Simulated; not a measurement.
# Fe2Ti2O6, revPBE +U: a self-consistent calculation at fixed positions

Program: an electronic-structure code (development build), plane waves with its own PAW datasets. The cell matches entry 9000908 of the Crystallography Open Database, at 1.039 times its volume per atom.

## Input

Lengths are in Å, energies in eV and positions fractional. Keys for the starting density, mixing and convergence are left out.

```yaml
crystal:
  lattice:
    - [2.59199369, 1.49649122, 4.77952454]
    - [-2.59199369, 1.49649122, 4.77952454]
    - [0.0, -2.99297231, 4.77952454]
  symmetry: { detect: false, time_reversal: true }
  atoms:
    - { symbol: Fe, position: [0.3565, 0.3565, 0.3565], spin: 4.0 }
    - { symbol: Fe, position: [0.6435, 0.6435, 0.6435], spin: 4.0 }
    - { symbol: Ti, position: [0.14696, 0.14696, 0.14696], spin: 1.0 }
    - { symbol: Ti, position: [0.85304, 0.85304, 0.85304], spin: -1.0 }
    - { symbol: O, position: [0.56343, 0.95053, 0.22041] }
    - { symbol: O, position: [0.22041, 0.56343, 0.95053] }
    - { symbol: O, position: [0.95053, 0.22041, 0.56343] }
    - { symbol: O, position: [0.43657, 0.04947, 0.77959] }
    - { symbol: O, position: [0.77959, 0.43657, 0.04947] }
    - { symbol: O, position: [0.04947, 0.77959, 0.43657] }
kpoints:
  mp_grid: { grid: [4, 4, 4], shift: [0.0, 0.0, 0.0] }
magnetization:
  spin_polarized: true
scf:
  occupations: { method: fermi_dirac }
  lower_state_search: standard
hamiltonian:
  pseudopotentials: { kind: paw }
  xc: revpbe
  hubbard: { projectors: atomic, sites: [{ species: Fe, l: d, u_eff: 2.37 }] }
basis:
  ecutwfc: 420
```

## Result

- Free energy: -17391.0019 eV per cell, -1739.1002 eV per atom (its zero depends on the PAW datasets)
- Energy extrapolated to zero smearing: -17391.0013 eV per cell
- Valence electrons: 92
- k-points at the start of the run: 36
- Spin: collinear
- Total spin moment of the cell: about 8.0 μB

Electrons near each atom are the smooth valence density's integral over a sphere (radii in Å: Fe 1.40, Ti 1.40, O 0.95). The spheres may overlap, only waves up to 11 Å⁻¹ are summed, and the values aren't ionic charges. The spin moments are the program's own, from other spheres that don't overlap.

| Atom | Electrons | Spin moment, μB |
|---|---|---|
| Fe 1 | 15.21 | 3.41 |
| Fe 2 | 15.21 | 3.41 |
| Ti 3 | 11.76 | 0.07 |
| Ti 4 | 11.76 | 0.07 |
| O 5 | 5.72 | 0.05 |
| O 6 | 5.73 | 0.05 |
| O 7 | 5.72 | 0.04 |
| O 8 | 5.72 | 0.04 |
| O 9 | 5.72 | 0.04 |
| O 10 | 5.73 | 0.05 |

Long-wave Fourier components of the smooth valence density, as its integral over the cell times exp(-iG·r), in electrons:

| h k l | d, Å | Re | Im |
|---|---|---|---|
| 1 1 1 | 4.779 | 3.96 | 0.00 |
| 0 1 0 | 4.284 | -3.23 | -0.01 |
| 1 0 0 | 4.284 | -3.26 | 0.04 |
| 0 0 1 | 4.284 | -3.24 | -0.03 |
| 1 1 0 | 3.805 | -13.5 | -0.04 |
| 0 1 1 | 3.805 | -13.5 | 0.06 |
| 1 0 1 | 3.805 | -13.5 | -0.02 |
| 1 2 1 | 2.801 | -28.7 | -0.02 |
| 2 1 1 | 2.801 | -28.7 | 0.07 |
| 1 1 2 | 2.801 | -28.7 | -0.06 |
| 1 -1 0 | 2.592 | 21.7 | 0.00 |
| 0 1 -1 | 2.592 | 21.7 | 0.00 |
| 1 0 -1 | 2.592 | 21.8 | -0.01 |
| 2 2 1 | 2.417 | 1.69 | -0.10 |

This state isn't known to be the ground state.
